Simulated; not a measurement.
# Cr2Na4F8, a composed functional: a self-consistent calculation at fixed positions

Program: an electronic-structure code (development build), plane waves with its own PAW datasets. The cell matches entry 7222944 of the Crystallography Open Database, at 1.023 times its volume per atom.

## Input

Lengths are in Å, energies in eV and positions fractional. Keys for the starting density, mixing and convergence are left out.

```yaml
crystal:
  lattice:
    - [3.373498, 0.0, 0.0]
    - [0.0, 9.621724, 0.0]
    - [-0.283815, 0.0, 5.701081]
  atoms:
    - { symbol: Cr, position: [0.0, 0.0, 0.0] }
    - { symbol: Cr, position: [0.0, 0.5, 0.5] }
    - { symbol: Na, position: [0.5128, 0.1826, 0.4272] }
    - { symbol: Na, position: [0.4872, 0.6826, 0.0728] }
    - { symbol: Na, position: [0.4872, 0.8174, 0.5728] }
    - { symbol: Na, position: [0.5128, 0.3174, 0.9272] }
    - { symbol: F, position: [0.5627, 0.4507, 0.2619] }
    - { symbol: F, position: [0.4373, 0.9507, 0.2381] }
    - { symbol: F, position: [0.4373, 0.5493, 0.7381] }
    - { symbol: F, position: [0.5627, 0.0493, 0.7619] }
    - { symbol: F, position: [0.0061, 0.1922, 0.1367] }
    - { symbol: F, position: [0.9939, 0.6922, 0.3633] }
    - { symbol: F, position: [0.9939, 0.8078, 0.8633] }
    - { symbol: F, position: [0.0061, 0.3078, 0.6367] }
kpoints:
  mp_grid: { grid: [5, 2, 3], shift: [0.5, 0.5, 0.0] }
magnetization:
  spin_polarized: false
scf:
  occupations: { method: fermi_dirac, width: 0.0409 }
  lower_state_search: "off"
hamiltonian:
  pseudopotentials: { kind: paw }
  xc: { exchange: pbe, correlation: none }
basis:
  ecutwfc: 420
```

## Result

- Free energy: -19008.2385 eV per cell, -1357.7313 eV per atom (its zero depends on the PAW datasets)
- Energy extrapolated to zero smearing: -19008.1427 eV per cell
- Valence electrons: 120
- k-points at the start of the run: 8
- Spin: not polarised

Electrons near each atom are the smooth valence density's integral over a sphere (radii in Å: Cr 1.40, Na 1.40, F 0.96). The spheres may overlap, only waves up to 11 Å⁻¹ are summed, and the values aren't ionic charges.

| Atom | Electrons |
|---|---|
| Cr 1 | 13.37 |
| Cr 2 | 13.37 |
| Na 3 | 8.34 |
| Na 4 | 8.34 |
| Na 5 | 8.34 |
| Na 6 | 8.34 |
| F 7 | 6.70 |
| F 8 | 6.70 |
| F 9 | 6.70 |
| F 10 | 6.70 |
| F 11 | 6.72 |
| F 12 | 6.72 |
| F 13 | 6.72 |
| F 14 | 6.72 |

Long-wave Fourier components of the smooth valence density, as its integral over the cell times exp(-iG·r), in electrons:

| h k l | d, Å | Re | Im |
|---|---|---|---|
| 0 1 1 | 4.905 | 19.7 | 0.00 |
| 0 1 -1 | 4.905 | 19.7 | 0.00 |
| 0 2 0 | 4.811 | 4.33 | 0.00 |
| 0 2 1 | 3.677 | -7.64 | 0.00 |
| 0 2 -1 | 3.677 | 7.64 | 0.00 |
| 1 0 0 | 3.369 | -5.90 | 0.00 |
| 1 1 0 | 3.180 | 3.83 | 0.00 |
| 1 -1 0 | 3.180 | -3.83 | 0.00 |
| 0 0 2 | 2.850 | 9.58 | 0.00 |
| 1 1 -1 | 2.834 | 38.9 | 0.00 |
| 1 -1 -1 | 2.834 | 38.9 | 0.00 |
| 0 3 1 | 2.795 | 28.7 | 0.00 |
| 0 3 -1 | 2.795 | 28.7 | 0.00 |
| 1 2 0 | 2.760 | 3.21 | 0.00 |

This state isn't known to be the ground state.
